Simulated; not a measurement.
# Mg2Pt6N2Cl2, r2SCAN: a self-consistent calculation at fixed positions

Program: an electronic-structure code (development build), plane waves with its own PAW datasets. The cell is a stack of two films. It was generated, and needn't be a real material.

## Input

Lengths are in Å, energies in eV and positions fractional. Keys for the starting density, mixing and convergence are left out.

```yaml
crystal:
  lattice:
    - [3.829773, 0.077953, -0.027289]
    - [0.079595, 3.849484, 0.022197]
    - [-0.119125, 0.0949, 16.054222]
  atoms:
    - { symbol: Mg, position: [0.145499, 0.542902, 0.062415] }
    - { symbol: Mg, position: [0.139927, 0.589367, 0.277287] }
    - { symbol: Pt, position: [0.063404, 0.034536, 0.175311] }
    - { symbol: Pt, position: [0.130311, 0.06602, 0.387639] }
    - { symbol: Pt, position: [0.54324, 0.591561, 0.162947] }
    - { symbol: Pt, position: [0.551218, 0.558838, 0.394887] }
    - { symbol: Pt, position: [0.518845, 0.070561, 0.060279] }
    - { symbol: Pt, position: [0.520274, 0.074265, 0.2949] }
    - { symbol: "N", position: [0.790022, 0.640918, 0.543159] }
    - { symbol: "N", position: [0.811813, 0.572816, 0.785187] }
    - { symbol: Cl, position: [0.358084, 0.019409, 0.669238] }
    - { symbol: Cl, position: [0.359275, 0.162275, 0.909953] }
kpoints:
  mp_grid: { grid: [5, 5, 2], shift: [0.5, 0.5, 0.0] }
magnetization:
  spin_polarized: false
scf:
  occupations: { method: fermi_dirac }
  lower_state_search: "off"
hamiltonian:
  pseudopotentials: { kind: paw }
  xc: r2scan
basis:
  ecutwfc: 500
```

## Result

- Free energy: -81992.2505 eV per cell, -6832.6875 eV per atom (its zero depends on the PAW datasets)
- Energy extrapolated to zero smearing: -81991.9772 eV per cell
- Valence electrons: 152
- k-points at the start of the run: 26
- Spin: not polarised

Electrons near each atom are the smooth valence density's integral over a sphere (radii in Å: Mg 1.40, Pt 1.40, N 1.02, Cl 1.28). The spheres may overlap, only waves up to 11 Å⁻¹ are summed, and the values aren't ionic charges.

| Atom | Electrons |
|---|---|
| Mg 1 | 9.84 |
| Mg 2 | 10.15 |
| Pt 3 | 17.48 |
| Pt 4 | 17.61 |
| Pt 5 | 17.56 |
| Pt 6 | 17.23 |
| Pt 7 | 17.35 |
| Pt 8 | 17.92 |
| N 9 | 4.03 |
| N 10 | 3.94 |
| Cl 11 | 5.83 |
| Cl 12 | 6.06 |

Long-wave Fourier components of the smooth valence density, as its integral over the cell times exp(-iG·r), in electrons:

| h k l | d, Å | Re | Im |
|---|---|---|---|
| 0 0 1 | 16.052 | 7.42 | -74.1 |
| 0 0 2 | 8.026 | -15.9 | -1.83 |
| 0 0 3 | 5.351 | 8.33 | -24.4 |
| 0 0 4 | 4.013 | -24.7 | -2.86 |
| 0 1 0 | 3.847 | 12.0 | -1.31 |
| 1 0 0 | 3.827 | -23.6 | -16.2 |
| 0 1 1 | 3.751 | 4.33 | -12.0 |
| 1 0 -1 | 3.735 | 6.19 | -13.9 |
| 0 1 -1 | 3.731 | 3.37 | 1.91 |
| 1 0 1 | 3.710 | -15.4 | 5.51 |
| 0 1 2 | 3.486 | 3.29 | -4.04 |
| 1 0 -2 | 3.475 | -5.59 | 3.63 |
| 0 1 -2 | 3.453 | -11.1 | -2.16 |
| 1 0 2 | 3.435 | -0.44 | 0.76 |

This state isn't known to be the ground state.
